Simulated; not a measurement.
# Dy3Pd3Tl3, PBE: a self-consistent calculation at fixed positions

Program: an electronic-structure code (development build), plane waves with its own PAW datasets. The cell is a known structure type with other elements put in, then strained and with its atoms displaced. It was generated, and needn't be a real material.

## Input

Lengths are in Å, energies in eV and positions fractional. Keys for the starting density, mixing and convergence are left out.

```yaml
crystal:
  lattice:
    - [7.632507, 0.126891, 0.186347]
    - [-3.706362, 6.297187, -0.032874]
    - [0.095316, 0.035614, 4.129958]
  atoms:
    - { symbol: Dy, position: [0.575632, 0.992566, 0.495451] }
    - { symbol: Dy, position: [0.406488, 0.422418, 0.458289] }
    - { symbol: Dy, position: [0.012725, 0.553822, 0.499479] }
    - { symbol: Pd, position: [0.981722, 0.03621, 0.50134] }
    - { symbol: Tl, position: [0.244283, 0.000286, 0.024535] }
    - { symbol: Tl, position: [0.753488, 0.757704, 0.062393] }
    - { symbol: Tl, position: [0.992659, 0.220689, 0.027065] }
    - { symbol: Pd, position: [0.344861, 0.683049, 0.975972] }
    - { symbol: Pd, position: [0.674961, 0.320909, 0.997664] }
kpoints:
  mp_grid: { grid: [3, 3, 4], shift: [0.5, 0.5, 0.5] }
magnetization:
  spin_polarized: false
scf:
  occupations: { method: fermi_dirac }
  lower_state_search: "off"
hamiltonian:
  pseudopotentials: { kind: paw }
  xc: pbe
basis:
  ecutwfc: 420
```

## Result

- Free energy: -87060.1584 eV per cell, -9673.3509 eV per atom (its zero depends on the PAW datasets)
- Energy extrapolated to zero smearing: -87058.9727 eV per cell
- Valence electrons: 153
- k-points at the start of the run: 18
- Spin: not polarised

Electrons near each atom are the smooth valence density's integral over a sphere (radii in Å: Dy 1.40, Pd 1.40, Tl 1.40). The spheres may overlap, only waves up to 11 Å⁻¹ are summed, and the values aren't ionic charges.

| Atom | Electrons |
|---|---|
| Dy 1 | 17.96 |
| Dy 2 | 17.91 |
| Dy 3 | 17.88 |
| Pd 4 | 17.64 |
| Tl 5 | 11.42 |
| Tl 6 | 11.46 |
| Tl 7 | 11.72 |
| Pd 8 | 17.37 |
| Pd 9 | 17.30 |

Long-wave Fourier components of the smooth valence density, as its integral over the cell times exp(-iG·r), in electrons:

| h k l | d, Å | Re | Im |
|---|---|---|---|
| 1 0 0 | 6.636 | -1.42 | 0.30 |
| 1 -1 0 | 6.444 | -4.92 | 12.7 |
| 0 1 0 | 6.357 | 1.23 | -4.94 |
| 0 0 1 | 4.126 | -4.74 | -8.40 |
| 2 -1 0 | 3.812 | 13.7 | -4.68 |
| 1 1 0 | 3.758 | 14.5 | 4.96 |
| 1 -2 0 | 3.653 | 17.1 | 13.4 |
| 1 0 1 | 3.585 | -6.55 | 2.32 |
| 1 -1 1 | 3.525 | -6.83 | -16.1 |
| 0 1 1 | 3.488 | -4.27 | 4.05 |
| 0 1 -1 | 3.434 | -1.21 | 3.10 |
| 1 0 -1 | 3.428 | -9.47 | 0.70 |
| 1 -1 -1 | 3.427 | -5.18 | -0.90 |
| 2 0 0 | 3.318 | 19.0 | 4.14 |

This state isn't known to be the ground state.
